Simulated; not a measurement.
# Ge2CeAg2, PBE: a self-consistent calculation at fixed positions

Program: an electronic-structure code (development build), plane waves with its own PAW datasets. The cell matches entry 1509772 of the Crystallography Open Database, at 0.991 times its volume per atom.

## Input

Lengths are in Å, energies in eV and positions fractional. Keys for the starting density, mixing and convergence are left out.

```yaml
crystal:
  lattice:
    - [0.0, 4.286581, 0.0]
    - [4.286581, 0.0, 0.0]
    - [2.143291, 2.143291, -5.472868]
  atoms:
    - { symbol: Ge, position: [0.38, 0.38, 0.24] }
    - { symbol: Ge, position: [0.62, 0.62, 0.76] }
    - { symbol: Ce, position: [0.0, 0.0, 0.0] }
    - { symbol: Ag, position: [0.75, 0.25, 0.5] }
    - { symbol: Ag, position: [0.25, 0.75, 0.5] }
kpoints:
  mp_grid: { grid: [5, 5, 4], shift: [0.0, 0.0, 0.5] }
magnetization:
  spin_polarized: false
scf:
  occupations: { method: fermi_dirac }
  lower_state_search: "off"
hamiltonian:
  pseudopotentials: { kind: paw }
  xc: pbe
basis:
  ecutwfc: 420
```

## Result

- Free energy: -30348.4878 eV per cell, -6069.6976 eV per atom (its zero depends on the PAW datasets)
- Energy extrapolated to zero smearing: -30348.3577 eV per cell
- Valence electrons: 78
- k-points at the start of the run: 30
- Spin: not polarised

Electrons near each atom are the smooth valence density's integral over a sphere (radii in Å: Ge 1.40, Ce 1.40, Ag 1.40). The spheres may overlap, only waves up to 11 Å⁻¹ are summed, and the values aren't ionic charges.

| Atom | Electrons |
|---|---|
| Ge 1 | 13.12 |
| Ge 2 | 13.12 |
| Ce 3 | 9.24 |
| Ag 4 | 18.31 |
| Ag 5 | 18.31 |

Long-wave Fourier components of the smooth valence density, as its integral over the cell times exp(-iG·r), in electrons:

| h k l | d, Å | Re | Im |
|---|---|---|---|
| 0 0 1 | 5.473 | -23.0 | 0.00 |
| 0 1 1 | 3.991 | -9.55 | 0.00 |
| 0 1 0 | 3.991 | -9.55 | 0.00 |
| 1 0 0 | 3.991 | -9.55 | 0.00 |
| 1 0 1 | 3.991 | -9.55 | 0.00 |
| 1 1 1 | 3.031 | -1.45 | 0.00 |
| 1 -1 0 | 3.031 | -1.45 | 0.00 |
| 0 1 2 | 2.778 | 15.7 | 0.00 |
| 1 0 -1 | 2.778 | 15.7 | 0.00 |
| 0 1 -1 | 2.778 | 15.7 | 0.00 |
| 1 0 2 | 2.778 | 15.7 | 0.00 |
| 0 0 2 | 2.736 | 9.03 | 0.00 |
| 1 -1 -1 | 2.652 | 27.5 | 0.00 |
| 1 1 0 | 2.652 | 27.5 | 0.00 |

This state isn't known to be the ground state.
